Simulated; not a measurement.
# V2Cl8, r2SCAN: a self-consistent calculation at fixed positions

Program: an electronic-structure code (development build), plane waves with its own PAW datasets. The cell is a known structure type with other elements put in, at an estimated volume. It was generated, and needn't be a real material.

## Input

Lengths are in Å, energies in eV and positions fractional. Keys for the starting density, mixing and convergence are left out.

```yaml
crystal:
  lattice:
    - [-3.994085, 3.994085, 3.599333]
    - [3.994085, -3.994085, 3.599333]
    - [3.994085, 3.994085, -3.599333]
  atoms:
    - { symbol: V, position: [0.0, 0.0, 0.0] }
    - { symbol: V, position: [0.75, 0.25, 0.5] }
    - { symbol: Cl, position: [0.2368, 0.9255, 0.3113] }
    - { symbol: Cl, position: [0.6755, 0.8642, 0.1887] }
    - { symbol: Cl, position: [0.6142, 0.9255, 0.6887] }
    - { symbol: Cl, position: [0.6755, 0.4868, 0.8113] }
    - { symbol: Cl, position: [0.5132, 0.3245, 0.1887] }
    - { symbol: Cl, position: [0.0745, 0.7632, 0.6887] }
    - { symbol: Cl, position: [0.1358, 0.3245, 0.8113] }
    - { symbol: Cl, position: [0.0745, 0.3858, 0.3113] }
kpoints:
  mp_grid: { grid: [4, 4, 3], shift: [0.5, 0.5, 0.5] }
magnetization:
  spin_polarized: false
scf:
  occupations: { method: fermi_dirac }
  lower_state_search: "off"
hamiltonian:
  pseudopotentials: { kind: paw }
  xc: r2scan
basis:
  ecutwfc: 500
```

## Result

- Free energy: -14510.8254 eV per cell, -1451.0825 eV per atom (its zero depends on the PAW datasets)
- Energy extrapolated to zero smearing: -14510.6215 eV per cell
- Valence electrons: 82
- k-points at the start of the run: 16
- Spin: not polarised

Electrons near each atom are the smooth valence density's integral over a sphere (radii in Å: V 1.40, Cl 1.28). The spheres may overlap, only waves up to 11 Å⁻¹ are summed, and the values aren't ionic charges.

| Atom | Electrons |
|---|---|
| V 1 | 11.50 |
| V 2 | 11.50 |
| Cl 3 | 6.11 |
| Cl 4 | 6.11 |
| Cl 5 | 6.11 |
| Cl 6 | 6.11 |
| Cl 7 | 6.11 |
| Cl 8 | 6.11 |
| Cl 9 | 6.11 |
| Cl 10 | 6.11 |

Long-wave Fourier components of the smooth valence density, as the integral over the cell of the density times exp(-iG·r), in electrons:

| h k l | d, Å | Re | Im |
|---|---|---|---|
| 0 1 0 | 5.348 | 10.0 | -10.0 |
| 0 1 -1 | 5.348 | 10.0 | 10.0 |
| 1 0 0 | 5.348 | 10.0 | 10.0 |
| 1 0 -1 | 5.348 | 10.0 | -10.0 |
| 1 -1 1 | 3.994 | 24.0 | 0.00 |
| 1 -1 -1 | 3.994 | 24.0 | 0.00 |
| 2 -1 -1 | 3.200 | 2.26 | 2.26 |
| 0 1 1 | 3.200 | 2.26 | 2.26 |
| 0 1 -2 | 3.200 | 2.26 | -2.26 |
| 1 0 -2 | 3.200 | 2.26 | 2.26 |
| 1 -2 0 | 3.200 | 2.26 | -2.26 |
| 1 -2 1 | 3.200 | 2.26 | 2.26 |
| 2 -1 0 | 3.200 | 2.26 | -2.26 |
| 1 0 1 | 3.200 | 2.26 | -2.26 |

This state isn't known to be the ground state.
